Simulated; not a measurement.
# SrPdSn3, a composed functional: a self-consistent calculation at fixed positions

Program: an electronic-structure code (development build), plane waves with its own PAW datasets. The cell is strained, with displaced atoms. It was generated, and needn't be a real material.

## Input

Lengths are in Å, energies in eV and positions fractional. Keys for the starting density, mixing and convergence are left out.

```yaml
crystal:
  lattice:
    - [0.001759, 5.003469, -0.046513]
    - [4.58006, 0.001759, -0.101578]
    - [2.409983, 2.557138, -6.121224]
  atoms:
    - { symbol: Sr, position: [0.991913, 0.071457, 0.009266] }
    - { symbol: Pd, position: [0.709913, 0.692504, 0.713124] }
    - { symbol: Sn, position: [0.75428, 0.217873, 0.490088] }
    - { symbol: Sn, position: [0.217085, 0.706771, 0.564348] }
    - { symbol: Sn, position: [0.452762, 0.392948, 0.190147] }
kpoints:
  mp_grid: { grid: [4, 4, 3], shift: [0.5, 0.0, 0.5] }
magnetization:
  spin_polarized: false
scf:
  occupations: { method: fermi_dirac }
  lower_state_search: "off"
hamiltonian:
  pseudopotentials: { kind: paw }
  xc: { exchange: { rpw86: 0.59, rpbe: 0.41 }, correlation: lda }
basis:
  ecutwfc: 420
```

## Result

- Free energy: -29008.2875 eV per cell, -5801.6575 eV per atom (its zero depends on the PAW datasets)
- Energy extrapolated to zero smearing: -29008.2583 eV per cell
- Valence electrons: 70
- k-points at the start of the run: 24
- Spin: not polarised

Electrons near each atom are the smooth valence density's integral over a sphere (radii in Å: Sr 1.40, Pd 1.40, Sn 1.40). The spheres may overlap, only waves up to 11 Å⁻¹ are summed, and the values aren't ionic charges.

| Atom | Electrons |
|---|---|
| Sr 1 | 8.04 |
| Pd 2 | 17.63 |
| Sn 3 | 12.45 |
| Sn 4 | 12.42 |
| Sn 5 | 12.33 |

Long-wave Fourier components of the smooth valence density, as its integral over the cell times exp(-iG·r), in electrons:

| h k l | d, Å | Re | Im |
|---|---|---|---|
| 0 0 1 | 6.042 | -14.4 | 8.00 |
| 1 0 1 | 4.653 | -10.8 | 1.36 |
| 1 0 0 | 4.593 | -4.87 | 11.8 |
| 0 1 1 | 4.341 | -19.7 | -6.31 |
| 0 1 0 | 4.222 | -8.27 | 4.04 |
| 1 1 1 | 3.377 | 5.20 | -15.6 |
| 1 -1 0 | 3.377 | 7.82 | 0.47 |
| 1 0 2 | 3.166 | 11.5 | -0.61 |
| 1 0 -1 | 3.110 | 10.6 | -9.18 |
| 0 1 2 | 3.089 | 21.0 | -3.06 |
| 0 0 2 | 3.021 | 1.80 | -16.4 |
| 1 1 2 | 3.004 | 26.4 | -0.34 |
| 1 -1 -1 | 2.971 | 20.9 | -2.28 |
| 0 1 -1 | 2.963 | 22.1 | -6.38 |

This state isn't known to be the ground state.
